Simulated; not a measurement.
# O6Cr2, r2SCAN with spin-orbit coupling: a self-consistent calculation at fixed positions

Program: an electronic-structure code (development build), plane waves with its own PAW datasets. The cell is strained, with displaced atoms. It was generated, and needn't be a real material.

## Input

Lengths are in Å, energies in eV and positions fractional. Keys for the starting density, mixing and convergence are left out.

```yaml
crystal:
  lattice:
    - [2.4300775, 4.23378883, 0.01254198]
    - [2.40499517, -4.21975128, -0.11157509]
    - [0.11876115, -0.08330073, -5.69649158]
  atoms:
    - { symbol: O, position: [0.13819253, 0.45317688, 0.75148915] }
    - { symbol: O, position: [0.45717131, 0.14182474, 0.24896359] }
    - { symbol: Cr, position: [0.8998413, 0.09911188, 0.75055281], spin: 3, spin_axis: [0.02084, -0.01462, -0.99968] }
    - { symbol: Cr, position: [0.10109712, 0.90367426, 0.24709203], spin: 3, spin_axis: [0.02084, -0.01462, -0.99968] }
    - { symbol: O, position: [0.88208159, 0.88387297, 0.99742524] }
    - { symbol: O, position: [0.88238618, 0.88409323, 0.49821833] }
    - { symbol: O, position: [0.65867885, 0.21145156, 0.75002172] }
    - { symbol: O, position: [0.20487938, 0.65856795, 0.24842381] }
kpoints:
  mp_grid: { grid: [4, 4, 3], shift: [0.0, 0.0, 0.5] }
magnetization:
  noncollinear: true
  spin_orbit: true
scf:
  occupations: { method: fermi_dirac }
hamiltonian:
  pseudopotentials: { kind: paw_fr }
  xc: r2scan
basis:
  ecutwfc: 500
```

## Result

- Free energy: -10169.1024 eV per cell, -1271.1378 eV per atom (its zero depends on the PAW datasets)
- Energy extrapolated to zero smearing: -10169.1024 eV per cell
- Valence electrons: 64
- k-points at the start of the run: 48
- Spin: spinor wavefunctions, with every site's spin moment under 0.01 μB

Electrons near each atom are the smooth valence density's integral over a sphere (radii in Å: O 0.95, Cr 1.40). The spheres may overlap, only waves up to 11 Å⁻¹ are summed, and the values aren't ionic charges.

| Atom | Electrons |
|---|---|
| O 1 | 5.80 |
| O 2 | 5.78 |
| Cr 3 | 17.25 |
| Cr 4 | 17.15 |
| O 5 | 5.82 |
| O 6 | 5.74 |
| O 7 | 5.77 |
| O 8 | 5.80 |

Long-wave Fourier components of the smooth valence density, as the integral over the cell of the density times exp(-iG·r), in electrons:

| h k l | d, Å | Re | Im |
|---|---|---|---|
| 0 0 1 | 5.691 | 0.39 | 0.04 |
| 1 -1 0 | 4.225 | 3.36 | -0.05 |
| 1 0 0 | 4.207 | 22.1 | 1.04 |
| 0 1 0 | 4.182 | 22.1 | 0.57 |
| 0 1 1 | 3.454 | 17.8 | -3.85 |
| 1 -1 -1 | 3.441 | 24.5 | -0.08 |
| 1 0 1 | 3.418 | -17.7 | 3.65 |
| 1 0 -1 | 3.349 | 17.8 | -3.94 |
| 1 -1 1 | 3.346 | -24.2 | -0.12 |
| 0 1 -1 | 3.292 | -17.2 | 3.92 |
| 0 0 2 | 2.845 | -26.0 | -0.06 |
| 2 -1 0 | 2.441 | 5.75 | 13.6 |
| 1 -2 0 | 2.426 | 6.31 | -13.2 |
| 1 1 0 | 2.416 | 15.3 | 17.0 |

This state isn't known to be the ground state.
